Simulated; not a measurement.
# F2LuPt2, a composed functional: a self-consistent calculation at fixed positions

Program: an electronic-structure code (development build), plane waves with its own PAW datasets. The cell is a known structure type with other elements put in, at an estimated volume. It was generated, and needn't be a real material.

## Input

Lengths are in Å, energies in eV and positions fractional. Keys for the starting density, mixing and convergence are left out.

```yaml
crystal:
  lattice:
    - [0.0, 3.998421, 0.0]
    - [3.998421, 0.0, 0.0]
    - [1.99921, 1.99921, -4.851912]
  atoms:
    - { symbol: F, position: [0.37, 0.37, 0.26] }
    - { symbol: F, position: [0.63, 0.63, 0.74] }
    - { symbol: Lu, position: [0.0, 0.0, 0.0] }
    - { symbol: Pt, position: [0.75, 0.25, 0.5] }
    - { symbol: Pt, position: [0.25, 0.75, 0.5] }
kpoints:
  mp_grid: { grid: [5, 5, 4], shift: [0.5, 0.5, 0.0] }
magnetization:
  spin_polarized: false
scf:
  occupations: { method: gaussian, width: 0.1054 }
  lower_state_search: "off"
hamiltonian:
  pseudopotentials: { kind: paw }
  xc: { exchange: pbe, correlation: lyp }
basis:
  ecutwfc: 420
```

## Result

- Free energy: -41354.9427 eV per cell, -8270.9885 eV per atom (its zero depends on the PAW datasets)
- Energy extrapolated to zero smearing: -41354.9254 eV per cell
- Valence electrons: 75
- k-points at the start of the run: 33
- Spin: not polarised

Electrons near each atom are the smooth valence density's integral over a sphere (radii in Å: F 0.96, Lu 1.40, Pt 1.40). The spheres may overlap, only waves up to 11 Å⁻¹ are summed, and the values aren't ionic charges.

| Atom | Electrons |
|---|---|
| F 1 | 6.71 |
| F 2 | 6.71 |
| Lu 3 | 22.64 |
| Pt 4 | 16.95 |
| Pt 5 | 16.95 |

Long-wave Fourier components of the smooth valence density, as its integral over the cell times exp(-iG·r), in electrons:

| h k l | d, Å | Re | Im |
|---|---|---|---|
| 0 0 1 | 4.852 | -9.25 | 0.00 |
| 0 1 1 | 3.697 | 10.9 | 0.00 |
| 1 0 1 | 3.697 | 10.9 | 0.00 |
| 0 1 0 | 3.697 | 10.9 | 0.00 |
| 1 0 0 | 3.697 | 10.9 | 0.00 |
| 1 1 1 | 2.827 | 6.62 | 0.00 |
| 1 -1 0 | 2.827 | 6.62 | 0.00 |
| 0 1 2 | 2.515 | 22.5 | 0.00 |
| 1 0 2 | 2.515 | 22.5 | 0.00 |
| 0 1 -1 | 2.515 | 22.5 | 0.00 |
| 1 0 -1 | 2.515 | 22.5 | 0.00 |
| 1 1 2 | 2.443 | 31.9 | 0.00 |
| 1 1 0 | 2.443 | 31.9 | 0.00 |
| 1 -1 1 | 2.443 | 31.9 | 0.00 |

This state isn't known to be the ground state.
